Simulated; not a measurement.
# H8Cl2N2, a composed functional: a self-consistent calculation at fixed positions

Program: an electronic-structure code (development build), plane waves with its own PAW datasets. The cell is a known structure type with other elements put in, at an estimated volume. It was generated, and needn't be a real material.

## Input

Lengths are in Å, energies in eV and positions fractional. Keys for the starting density, mixing and convergence are left out.

```yaml
crystal:
  lattice:
    - [2.448973, 4.241746, 0.0]
    - [-2.448973, 4.241746, 0.0]
    - [0.0, 0.0, 7.904309]
  atoms:
    - { symbol: H, position: [0.457536, 0.084928, 0.428051] }
    - { symbol: H, position: [0.915072, 0.542464, 0.928051] }
    - { symbol: H, position: [0.457587, 0.457571, 0.428071] }
    - { symbol: H, position: [0.542429, 0.915158, 0.928071] }
    - { symbol: H, position: [0.084842, 0.457571, 0.428071] }
    - { symbol: H, position: [0.542429, 0.542413, 0.928071] }
    - { symbol: H, position: [0.3333, 0.3334, 0.217] }
    - { symbol: H, position: [0.6666, 0.6667, 0.717] }
    - { symbol: Cl, position: [0.3333, 0.3334, 0.0] }
    - { symbol: Cl, position: [0.6666, 0.6667, 0.5] }
    - { symbol: "N", position: [0.3333, 0.3334, 0.3781] }
    - { symbol: "N", position: [0.6666, 0.6667, 0.8781] }
kpoints:
  mp_grid: { grid: [4, 4, 3], shift: [0.0, 0.0, 0.0] }
magnetization:
  spin_polarized: false
scf:
  occupations: { method: fermi_dirac }
  lower_state_search: "off"
hamiltonian:
  pseudopotentials: { kind: paw }
  xc: { exchange: r2scan, correlation: pbesol }
basis:
  ecutwfc: 500
```

## Result

- Free energy: -3079.0146 eV per cell, -256.5846 eV per atom (its zero depends on the PAW datasets)
- Energy extrapolated to zero smearing: -3079.0146 eV per cell
- Valence electrons: 32
- k-points at the start of the run: 17
- Spin: not polarised

Electrons near each atom are the smooth valence density's integral over a sphere (radii in Å: H 0.66, Cl 1.28, N 1.02). The spheres may overlap, only waves up to 11 Å⁻¹ are summed, and the values aren't ionic charges.

| Atom | Electrons |
|---|---|
| H 1 | 0.80 |
| H 2 | 0.80 |
| H 3 | 0.80 |
| H 4 | 0.80 |
| H 5 | 0.80 |
| H 6 | 0.80 |
| H 7 | 0.66 |
| H 8 | 0.66 |
| Cl 9 | 6.38 |
| Cl 10 | 6.38 |
| N 11 | 5.32 |
| N 12 | 5.32 |

Long-wave Fourier components of the smooth valence density, as its integral over the cell times exp(-iG·r), in electrons:

| h k l | d, Å | Re | Im |
|---|---|---|---|
| 1 1 0 | 4.242 | -11.5 | 0.00 |
| 0 1 0 | 4.242 | -11.5 | 0.00 |
| 1 0 0 | 4.242 | -11.5 | 0.00 |
| 0 0 2 | 3.952 | 11.2 | 10.8 |
| 1 1 1 | 3.738 | 6.49 | 1.93 |
| 1 1 -1 | 3.738 | -6.49 | 1.93 |
| 0 1 1 | 3.738 | -6.49 | -1.93 |
| 0 1 -1 | 3.738 | 6.49 | -1.93 |
| 1 0 1 | 3.738 | -6.49 | -1.93 |
| 1 0 -1 | 3.738 | 6.49 | -1.93 |
| 1 1 2 | 2.892 | -3.70 | -4.07 |
| 1 1 -2 | 2.892 | -3.70 | 4.07 |
| 0 1 2 | 2.892 | -3.70 | -4.07 |
| 0 1 -2 | 2.892 | -3.70 | 4.07 |

This state isn't known to be the ground state.
